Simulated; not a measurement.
# As6PtK2, PBE: a self-consistent calculation at fixed positions

Program: an electronic-structure code (development build), plane waves with its own PAW datasets. The cell is a known structure type with other elements put in, then strained and with its atoms displaced. It was generated, and needn't be a real material.

## Input

Lengths are in Å, energies in eV and positions fractional. Keys for the starting density, mixing and convergence are left out.

```yaml
crystal:
  lattice:
    - [6.484022, -0.002447, 0.004965]
    - [-3.24413, 5.61404, -0.008102]
    - [0.003999, -0.005227, 5.230457]
  atoms:
    - { symbol: As, position: [0.152331, 0.849757, 0.251005] }
    - { symbol: As, position: [0.146209, 0.301898, 0.244933] }
    - { symbol: As, position: [0.700054, 0.845965, 0.259608] }
    - { symbol: As, position: [0.844348, 0.141972, 0.749793] }
    - { symbol: As, position: [0.296299, 0.148071, 0.747532] }
    - { symbol: As, position: [0.852185, 0.696553, 0.74946] }
    - { symbol: Pt, position: [0.986525, 0.999453, 0.993499] }
    - { symbol: K, position: [0.329062, 0.663897, 0.733422] }
    - { symbol: K, position: [0.667876, 0.338494, 0.256464] }
kpoints:
  mp_grid: { grid: [3, 3, 4], shift: [0.5, 0.5, 0.0] }
magnetization:
  spin_polarized: false
scf:
  occupations: { method: fermi_dirac }
  lower_state_search: "off"
hamiltonian:
  pseudopotentials: { kind: paw }
  xc: pbe
basis:
  ecutwfc: 420
```

## Result

- Free energy: -44727.6112 eV per cell, -4969.7346 eV per atom (its zero depends on the PAW datasets)
- Energy extrapolated to zero smearing: -44727.5488 eV per cell
- Valence electrons: 126
- k-points at the start of the run: 19
- Spin: not polarised

Electrons near each atom are the smooth valence density's integral over a sphere (radii in Å: As 1.40, Pt 1.40, K 1.40). The spheres may overlap, only waves up to 11 Å⁻¹ are summed, and the values aren't ionic charges.

| Atom | Electrons |
|---|---|
| As 1 | 14.19 |
| As 2 | 14.34 |
| As 3 | 14.39 |
| As 4 | 14.60 |
| As 5 | 14.31 |
| As 6 | 14.39 |
| Pt 7 | 18.94 |
| K 8 | 7.93 |
| K 9 | 7.93 |

Long-wave Fourier components of the smooth valence density, as its integral over the cell times exp(-iG·r), in electrons:

| h k l | d, Å | Re | Im |
|---|---|---|---|
| 1 -1 0 | 5.617 | 30.4 | 1.13 |
| 1 0 0 | 5.613 | 31.0 | 1.36 |
| 0 1 0 | 5.613 | 30.3 | 0.77 |
| 0 0 1 | 5.230 | 13.1 | 0.61 |
| 1 -1 1 | 3.832 | 18.0 | 1.27 |
| 0 1 -1 | 3.830 | 7.87 | -2.50 |
| 1 0 1 | 3.827 | 8.89 | 1.28 |
| 1 0 -1 | 3.826 | 18.6 | 0.05 |
| 1 -1 -1 | 3.823 | 8.00 | 0.12 |
| 0 1 1 | 3.823 | 17.6 | 0.22 |
| 2 -1 0 | 3.242 | 3.02 | 2.34 |
| 1 -2 0 | 3.242 | 2.98 | 1.55 |
| 1 1 0 | 3.240 | 3.16 | 1.01 |
| 2 -2 0 | 2.808 | -22.6 | 2.09 |

This state isn't known to be the ground state.
